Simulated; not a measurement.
# W2Cu2O8, PBE +U: a self-consistent calculation at fixed positions

Program: an electronic-structure code (development build), plane waves with its own PAW datasets. The cell matches entry 4000809 of the Crystallography Open Database, at 0.994 times its volume per atom.

## Input

Lengths are in Å, energies in eV and positions fractional. Keys for the starting density, mixing and convergence are left out.

```yaml
crystal:
  lattice:
    - [4.69839312, 0.0, 0.0]
    - [0.72943851, 5.78225693, 0.0]
    - [-0.21005051, -0.12524391, 4.86789653]
  atoms:
    - { symbol: W, position: [0.02117, 0.17347, 0.25421], spin: 1.0 }
    - { symbol: W, position: [0.97883, 0.82653, 0.74579], spin: 1.0 }
    - { symbol: Cu, position: [0.4953, 0.6601, 0.2453], spin: 1.0 }
    - { symbol: Cu, position: [0.5047, 0.3399, 0.7547], spin: 1.0 }
    - { symbol: O, position: [0.249, 0.3519, 0.4239], spin: 0.0 }
    - { symbol: O, position: [0.751, 0.6481, 0.5761], spin: 0.0 }
    - { symbol: O, position: [0.2162, 0.8811, 0.4276], spin: 0.0 }
    - { symbol: O, position: [0.7838, 0.1189, 0.5724], spin: 0.0 }
    - { symbol: O, position: [0.7362, 0.3801, 0.097], spin: 0.0 }
    - { symbol: O, position: [0.2638, 0.6199, 0.903], spin: 0.0 }
    - { symbol: O, position: [0.779, 0.9073, 0.0502], spin: 0.0 }
    - { symbol: O, position: [0.221, 0.0927, 0.9498], spin: 0.0 }
kpoints:
  mp_grid: { grid: [4, 3, 4], shift: [0.5, 0.0, 0.5] }
magnetization:
  spin_polarized: true
scf:
  occupations: { method: fermi_dirac }
hamiltonian:
  pseudopotentials: { kind: paw }
  xc: pbe
  hubbard:
    projectors: all-electron-ortho-atomic
    sites:
      - { species: Cu, l: d, u: 3.55, j: 0.64 }
      - { species: W, l: d, u: 4.21, j: 0.61 }
basis:
  ecutwfc: 420
```

## Result

- Free energy: -38549.1665 eV per cell, -3212.4305 eV per atom (its zero depends on the PAW datasets)
- Energy extrapolated to zero smearing: -38549.1657 eV per cell
- Valence electrons: 114
- k-points at the start of the run: 24 (the crystal's symmetry wasn't imposed)
- Spin: collinear
- Total spin moment of the cell: about 0.0 μB

Electrons near each atom are the smooth valence density's integral over a sphere (radii in Å: W 1.40, Cu 1.40, O 0.95). The spheres may overlap, only waves up to 11 Å⁻¹ are summed, and the values aren't ionic charges. The spin moments are the program's own, from other spheres that don't overlap.

| Atom | Electrons | Spin moment, μB |
|---|---|---|
| W 1 | 13.71 | -0.01 |
| W 2 | 13.71 | 0.01 |
| Cu 3 | 18.84 | 0.65 |
| Cu 4 | 18.84 | -0.65 |
| O 5 | 5.82 | -0.04 |
| O 6 | 5.82 | 0.04 |
| O 7 | 5.80 | 0.05 |
| O 8 | 5.80 | -0.05 |
| O 9 | 5.79 | -0.01 |
| O 10 | 5.79 | 0.01 |
| O 11 | 5.79 | 0.00 |
| O 12 | 5.79 | 0.00 |

Long-wave Fourier components of the smooth valence density, as its integral over the cell times exp(-iG·r), in electrons:

| h k l | d, Å | Re | Im |
|---|---|---|---|
| 0 1 0 | 5.780 | -5.46 | 0.00 |
| 0 0 1 | 4.868 | 0.31 | 0.00 |
| 1 0 0 | 4.658 | -9.92 | 0.00 |
| 1 1 0 | 3.869 | 27.4 | 0.00 |
| 0 1 -1 | 3.772 | -8.13 | 0.00 |
| 0 1 1 | 3.677 | 8.17 | 0.00 |
| 1 0 -1 | 3.434 | 1.03 | 0.00 |
| 1 -1 0 | 3.425 | 28.2 | 0.00 |
| 1 0 1 | 3.301 | -5.30 | 0.00 |
| 1 1 -1 | 3.105 | 41.0 | 0.00 |
| 1 1 1 | 2.958 | -35.2 | 0.00 |
| 0 2 0 | 2.890 | -17.8 | 0.00 |
| 1 -1 -1 | 2.820 | -32.7 | 0.00 |
| 1 -1 1 | 2.783 | 31.2 | 0.00 |

This state isn't known to be the ground state.
